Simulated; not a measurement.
# Ba3Tm4O9, a composed functional: a self-consistent calculation at fixed positions

Program: an electronic-structure code (development build), plane waves with its own PAW datasets. The cell is strained, with displaced atoms. It was generated, and needn't be a real material.

## Input

Lengths are in Å, energies in eV and positions fractional. Keys for the starting density, mixing and convergence are left out.

```yaml
crystal:
  lattice:
    - [3.131834, 5.223825, 0.014814]
    - [-3.073228, 5.189989, -0.052182]
    - [0.072503, -3.500909, 8.709332]
  atoms:
    - { symbol: Ba, position: [0.990211, 0.976623, 0.001209] }
    - { symbol: Ba, position: [0.160925, 0.1757, 0.504528] }
    - { symbol: Ba, position: [0.608431, 0.531943, 0.720552] }
    - { symbol: Tm, position: [0.444983, 0.41351, 0.277752] }
    - { symbol: Tm, position: [0.888702, 0.875502, 0.605083] }
    - { symbol: Tm, position: [0.720928, 0.740714, 0.197607] }
    - { symbol: Tm, position: [0.298706, 0.298166, 0.895676] }
    - { symbol: O, position: [0.166384, 0.012136, 0.740091] }
    - { symbol: O, position: [0.567344, 0.145448, 0.740081] }
    - { symbol: O, position: [0.027782, 0.571836, 0.743257] }
    - { symbol: O, position: [0.121751, 0.579019, 0.417758] }
    - { symbol: O, position: [0.734265, 0.118344, 0.421966] }
    - { symbol: O, position: [0.582207, 0.721261, 0.411479] }
    - { symbol: O, position: [0.019961, 0.439577, 0.074953] }
    - { symbol: O, position: [0.596581, 0.038687, 0.073484] }
    - { symbol: O, position: [0.421635, 0.598083, 0.10244] }
kpoints:
  mp_grid: { grid: [4, 4, 2], shift: [0.5, 0.0, 0.0] }
magnetization:
  spin_polarized: false
scf:
  occupations: { method: fermi_dirac }
  lower_state_search: "off"
hamiltonian:
  pseudopotentials: { kind: paw }
  xc: { exchange: { rpbe: 0.1, rpw86: 0.9 }, correlation: lda }
basis:
  ecutwfc: 420
```

## Result

- Free energy: -75663.0255 eV per cell, -4728.9391 eV per atom (its zero depends on the PAW datasets)
- Energy extrapolated to zero smearing: -75662.1757 eV per cell
- Valence electrons: 176
- k-points at the start of the run: 16
- Spin: not polarised

Electrons near each atom are the smooth valence density's integral over a sphere (radii in Å: Ba 1.40, Tm 1.40, O 0.95). The spheres may overlap, only waves up to 11 Å⁻¹ are summed, and the values aren't ionic charges.

| Atom | Electrons |
|---|---|
| Ba 1 | 7.42 |
| Ba 2 | 7.44 |
| Ba 3 | 7.40 |
| Tm 4 | 20.91 |
| Tm 5 | 21.04 |
| Tm 6 | 20.97 |
| Tm 7 | 21.03 |
| O 8 | 5.75 |
| O 9 | 5.72 |
| O 10 | 5.73 |
| O 11 | 5.63 |
| O 12 | 5.68 |
| O 13 | 5.63 |
| O 14 | 5.66 |
| O 15 | 5.71 |
| O 16 | 5.72 |

Long-wave Fourier components of the smooth valence density, as the integral over the cell of the density times exp(-iG·r), in electrons:

| h k l | d, Å | Re | Im |
|---|---|---|---|
| 0 0 1 | 8.695 | 0.60 | -6.70 |
| 1 0 0 | 5.262 | -10.1 | 6.31 |
| 0 1 0 | 5.175 | -9.03 | 2.73 |
| 1 1 -1 | 5.113 | -12.8 | -3.72 |
| 0 1 -1 | 4.951 | -26.2 | -38.9 |
| 1 0 -1 | 4.929 | -29.1 | -44.2 |
| 1 1 0 | 4.824 | -21.0 | 41.9 |
| 0 0 2 | 4.348 | -16.5 | -9.22 |
| 1 0 1 | 4.169 | 3.96 | 12.2 |
| 1 1 -2 | 4.083 | 2.19 | -1.15 |
| 0 1 1 | 4.071 | 4.34 | 8.47 |
| 0 1 -2 | 3.761 | -15.4 | 9.94 |
| 1 0 -2 | 3.710 | -9.39 | 8.30 |
| 1 1 1 | 3.672 | -21.0 | -7.76 |

This state isn't known to be the ground state. Spin polarisation was switched off, and a magnetic state may lie much lower.
